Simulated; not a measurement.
# Si4Ce4Ir4, PBE: a self-consistent calculation at fixed positions

Program: an electronic-structure code (development build), plane waves with its own PAW datasets. The cell matches entry 1535241 of the Crystallography Open Database, at 1.014 times its volume per atom.

## Input

Lengths are in Å, energies in eV and positions fractional. Keys for the starting density, mixing and convergence are left out.

```yaml
crystal:
  lattice:
    - [6.320623, 0.0, 0.0]
    - [0.0, 6.320623, 0.0]
    - [0.0, 0.0, 6.320623]
  atoms:
    - { symbol: Si, position: [0.9089, 0.9089, 0.9089] }
    - { symbol: Si, position: [0.5911, 0.0911, 0.4089] }
    - { symbol: Si, position: [0.4089, 0.5911, 0.0911] }
    - { symbol: Si, position: [0.0911, 0.4089, 0.5911] }
    - { symbol: Ce, position: [0.6183, 0.6183, 0.6183] }
    - { symbol: Ce, position: [0.8817, 0.3817, 0.1183] }
    - { symbol: Ce, position: [0.1183, 0.8817, 0.3817] }
    - { symbol: Ce, position: [0.3817, 0.1183, 0.8817] }
    - { symbol: Ir, position: [0.32816, 0.32816, 0.32816] }
    - { symbol: Ir, position: [0.17184, 0.67184, 0.82816] }
    - { symbol: Ir, position: [0.82816, 0.17184, 0.67184] }
    - { symbol: Ir, position: [0.67184, 0.82816, 0.17184] }
kpoints:
  mp_grid: { grid: [3, 3, 3], shift: [0.5, 0.5, 0.5] }
magnetization:
  spin_polarized: false
scf:
  occupations: { method: fermi_dirac }
  lower_state_search: "off"
hamiltonian:
  pseudopotentials: { kind: paw }
  xc: pbe
basis:
  ecutwfc: 420
```

## Result

- Free energy: -76597.6795 eV per cell, -6383.1400 eV per atom (its zero depends on the PAW datasets)
- Energy extrapolated to zero smearing: -76597.2107 eV per cell
- Valence electrons: 132
- k-points at the start of the run: 4
- Spin: not polarised

Electrons near each atom are the smooth valence density's integral over a sphere (radii in Å: Si 1.40, Ce 1.40, Ir 1.40). The spheres may overlap, only waves up to 11 Å⁻¹ are summed, and the values aren't ionic charges.

| Atom | Electrons |
|---|---|
| Si 1 | 4.03 |
| Si 2 | 4.03 |
| Si 3 | 4.03 |
| Si 4 | 4.03 |
| Ce 5 | 9.29 |
| Ce 6 | 9.29 |
| Ce 7 | 9.29 |
| Ce 8 | 9.29 |
| Ir 9 | 16.30 |
| Ir 10 | 16.30 |
| Ir 11 | 16.30 |
| Ir 12 | 16.30 |

Long-wave Fourier components of the smooth valence density, as its integral over the cell times exp(-iG·r), in electrons:

| h k l | d, Å | Re | Im |
|---|---|---|---|
| 0 1 1 | 4.469 | 0.00 | 11.4 |
| 0 1 -1 | 4.469 | 0.00 | 11.4 |
| 1 0 1 | 4.469 | 0.00 | 11.4 |
| 1 0 -1 | 4.469 | 0.00 | -11.4 |
| 1 1 0 | 4.469 | 0.00 | 11.4 |
| 1 -1 0 | 4.469 | 0.00 | 11.4 |
| 1 1 1 | 3.649 | -10.5 | 23.8 |
| 1 1 -1 | 3.649 | -10.5 | -23.8 |
| 1 -1 1 | 3.649 | -10.5 | -23.8 |
| 1 -1 -1 | 3.649 | -10.5 | 23.8 |
| 0 0 2 | 3.160 | -19.6 | 0.00 |
| 0 2 0 | 3.160 | -19.6 | 0.00 |
| 2 0 0 | 3.160 | -19.6 | 0.00 |
| 0 1 2 | 2.827 | 0.00 | 0.12 |

This state isn't known to be the ground state.
